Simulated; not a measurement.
# Hf2, PBE with spin-orbit coupling: a self-consistent calculation at fixed positions

Program: an electronic-structure code (development build), plane waves with its own PAW datasets. The cell is strained, with displaced atoms. It was generated, and needn't be a real material.

## Input

Lengths are in Å, energies in eV and positions fractional. Keys for the starting density, mixing and convergence are left out.

```yaml
crystal:
  lattice:
    - [-3.658008, -0.034793, 3.591773]
    - [1.825739, -1.786618, 1.810018]
    - [1.845566, 1.791478, 1.795051]
  atoms:
    - { symbol: Hf, position: [0.00891, 0.000711, 0.965745] }
    - { symbol: Hf, position: [0.479714, 0.477281, 0.497075] }
kpoints:
  mp_grid: { grid: [4, 6, 6], shift: [0.5, 0.0, 0.0] }
magnetization:
  noncollinear: true
  spin_orbit: true
scf:
  occupations: { method: fermi_dirac, width: 0.0221 }
hamiltonian:
  pseudopotentials: { kind: paw_fr }
  xc: pbe
basis:
  ecutwfc: 420
```

## Result

- Free energy: -31479.5222 eV per cell, -15739.7611 eV per atom (its zero depends on the PAW datasets)
- Energy extrapolated to zero smearing: -31479.5164 eV per cell
- Valence electrons: 52
- k-points at the start of the run: 72
- Spin: spinor wavefunctions, with every site's spin moment under 0.01 μB

Electrons near each atom are the smooth valence density's integral over a sphere (radii in Å: Hf 1.40). The spheres may overlap, only waves up to 11 Å⁻¹ are summed, and the values aren't ionic charges.

| Atom | Electrons |
|---|---|
| Hf 1 | 23.94 |
| Hf 2 | 23.94 |

Long-wave Fourier components of the smooth valence density, as its integral over the cell times exp(-iG·r), in electrons:

| h k l | d, Å | Re | Im |
|---|---|---|---|
| 1 0 0 | 5.125 | 0.15 | -4.10 |
| 0 0 1 | 2.940 | -0.39 | 3.32 |
| 0 1 0 | 2.935 | 0.17 | -2.49 |
| 1 0 -1 | 2.574 | 30.3 | -2.46 |
| 0 1 1 | 2.572 | 30.4 | 5.72 |
| 2 0 0 | 2.563 | 30.2 | 2.16 |
| 1 1 0 | 2.548 | 30.1 | 3.17 |
| 1 -1 0 | 2.546 | 30.7 | -1.02 |
| 1 0 1 | 2.527 | 30.1 | 4.63 |
| 1 -1 -1 | 2.316 | -0.49 | -3.23 |
| 1 1 1 | 2.282 | 0.41 | -1.80 |
| 2 0 -1 | 1.953 | -0.30 | -6.55 |
| 2 1 0 | 1.931 | 0.83 | -5.85 |
| 2 -1 0 | 1.930 | 0.01 | -2.51 |

A later search on this cell and these settings reached a state 1.5 meV per atom lower, so the state above isn't the ground state.
